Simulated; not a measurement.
# Tl8Sn2, PBE: a self-consistent calculation at fixed positions

Program: an electronic-structure code (development build), plane waves with its own PAW datasets. The cell is a known structure type with other elements put in, then strained and with its atoms displaced. It was generated, and needn't be a real material.

## Input

Lengths are in Å, energies in eV and positions fractional. Keys for the starting density, mixing and convergence are left out.

```yaml
crystal:
  lattice:
    - [-0.016063, 5.106467, -0.019338]
    - [5.943726, -2.571857, 0.019041]
    - [-1.603057, 2.59192, -8.970028]
  atoms:
    - { symbol: Tl, position: [0.408125, 0.296871, 0.446777] }
    - { symbol: Tl, position: [0.637409, 0.752546, 0.526851] }
    - { symbol: Tl, position: [0.141714, 0.322558, 0.991315] }
    - { symbol: Tl, position: [0.883449, 0.758291, 0.032998] }
    - { symbol: Tl, position: [0.118495, 0.939153, 0.69136] }
    - { symbol: Tl, position: [0.845868, 0.076137, 0.335977] }
    - { symbol: Tl, position: [0.551058, 0.211654, 0.118364] }
    - { symbol: Tl, position: [0.394309, 0.747959, 0.903274] }
    - { symbol: Sn, position: [0.200356, 0.655636, 0.302566] }
    - { symbol: Sn, position: [0.808165, 0.321146, 0.735734] }
kpoints:
  mp_grid: { grid: [4, 3, 2], shift: [0.5, 0.0, 0.0] }
magnetization:
  spin_polarized: false
scf:
  occupations: { method: fermi_dirac }
  lower_state_search: "off"
hamiltonian:
  pseudopotentials: { kind: paw }
  xc: pbe
basis:
  ecutwfc: 420
```

## Result

- Free energy: -103598.0323 eV per cell, -10359.8032 eV per atom (its zero depends on the PAW datasets)
- Energy extrapolated to zero smearing: -103597.9622 eV per cell
- Valence electrons: 132
- k-points at the start of the run: 12
- Spin: not polarised

Electrons near each atom are the smooth valence density's integral over a sphere (radii in Å: Tl 1.40, Sn 1.40). The spheres may overlap, only waves up to 11 Å⁻¹ are summed, and the values aren't ionic charges.

| Atom | Electrons |
|---|---|
| Tl 1 | 11.39 |
| Tl 2 | 11.41 |
| Tl 3 | 11.41 |
| Tl 4 | 11.40 |
| Tl 5 | 11.28 |
| Tl 6 | 11.37 |
| Tl 7 | 11.36 |
| Tl 8 | 11.44 |
| Sn 9 | 12.09 |
| Sn 10 | 12.05 |

Long-wave Fourier components of the smooth valence density, as its integral over the cell times exp(-iG·r), in electrons:

| h k l | d, Å | Re | Im |
|---|---|---|---|
| 0 0 1 | 8.958 | 3.34 | -3.43 |
| 0 1 0 | 5.842 | 3.13 | 0.06 |
| 0 1 -1 | 5.345 | -1.78 | -1.13 |
| 1 -1 1 | 4.624 | -4.63 | -1.04 |
| 1 0 0 | 4.592 | 1.83 | -0.68 |
| 0 1 1 | 4.540 | -8.00 | 1.00 |
| 0 0 2 | 4.479 | 8.38 | 6.01 |
| 1 0 1 | 4.451 | 4.53 | -0.44 |
| 1 -1 0 | 4.451 | -1.17 | 4.51 |
| 0 1 -2 | 3.903 | -1.21 | 11.5 |
| 1 -1 2 | 3.835 | 5.68 | -0.62 |
| 1 0 -1 | 3.799 | 8.79 | -9.12 |
| 1 0 2 | 3.570 | -2.42 | -2.57 |
| 1 -1 -1 | 3.555 | -12.5 | -0.39 |

This state isn't known to be the ground state.
